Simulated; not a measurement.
# Zn4Os2, a composed functional: a self-consistent calculation at fixed positions

Program: an electronic-structure code (development build), plane waves with its own PAW datasets. The cell is a known structure type with other elements put in, at an estimated volume. It was generated, and needn't be a real material.

## Input

Lengths are in Å, energies in eV and positions fractional. Keys for the starting density, mixing and convergence are left out.

```yaml
crystal:
  lattice:
    - [-2.03542198, 3.21529047, 3.49027295]
    - [4.07084297, 0.0, 0.0]
    - [2.03542198, 3.21529047, -3.49027295]
  atoms:
    - { symbol: Zn, position: [0.2073, 0.1663, 0.8747] }
    - { symbol: Zn, position: [0.6253, 0.1663, 0.2927] }
    - { symbol: Zn, position: [0.7927, 0.8337, 0.1253] }
    - { symbol: Zn, position: [0.3747, 0.8337, 0.7073] }
    - { symbol: Os, position: [0.7781, 0.5281, 0.7219] }
    - { symbol: Os, position: [0.2219, 0.4719, 0.2781] }
kpoints:
  mp_grid: { grid: [4, 5, 4], shift: [0.5, 0.0, 0.5] }
magnetization:
  spin_polarized: false
scf:
  occupations: { method: fermi_dirac, width: 0.0254 }
  lower_state_search: "off"
hamiltonian:
  pseudopotentials: { kind: paw }
  xc: { exchange: r2scan, correlation: pbe }
basis:
  ecutwfc: 500
```

## Result

- Free energy: -36088.2560 eV per cell, -6014.7093 eV per atom (its zero depends on the PAW datasets)
- Energy extrapolated to zero smearing: -36088.2504 eV per cell
- Valence electrons: 80
- k-points at the start of the run: 26
- Spin: not polarised

Electrons near each atom are the smooth valence density's integral over a sphere (radii in Å: Zn 1.40, Os 1.40). The spheres may overlap, only waves up to 11 Å⁻¹ are summed, and the values aren't ionic charges.

| Atom | Electrons |
|---|---|
| Zn 1 | 11.56 |
| Zn 2 | 11.56 |
| Zn 3 | 11.56 |
| Zn 4 | 11.56 |
| Os 5 | 14.45 |
| Os 6 | 14.45 |

Long-wave Fourier components of the smooth valence density, as its integral over the cell times exp(-iG·r), in electrons:

| h k l | d, Å | Re | Im |
|---|---|---|---|
| 1 0 0 | 4.730 | -4.57 | 0.00 |
| 0 0 1 | 4.730 | 4.57 | 0.00 |
| 1 -1 -1 | 3.517 | -2.31 | 0.00 |
| 0 1 0 | 3.517 | -2.32 | 0.00 |
| 1 0 -1 | 3.490 | 1.53 | 0.00 |
| 1 0 1 | 3.215 | 11.0 | 0.00 |
| 2 -1 -1 | 2.450 | -11.4 | 0.00 |
| 0 1 -1 | 2.450 | 11.4 | 0.00 |
| 1 1 0 | 2.450 | -11.4 | 0.00 |
| 1 -1 -2 | 2.450 | 11.4 | 0.00 |
| 2 -1 0 | 2.373 | 26.0 | 0.00 |
| 0 1 2 | 2.373 | 26.0 | 0.00 |
| 1 1 1 | 2.373 | 26.0 | 0.00 |
| 1 -1 1 | 2.373 | 26.0 | 0.00 |

This state isn't known to be the ground state.
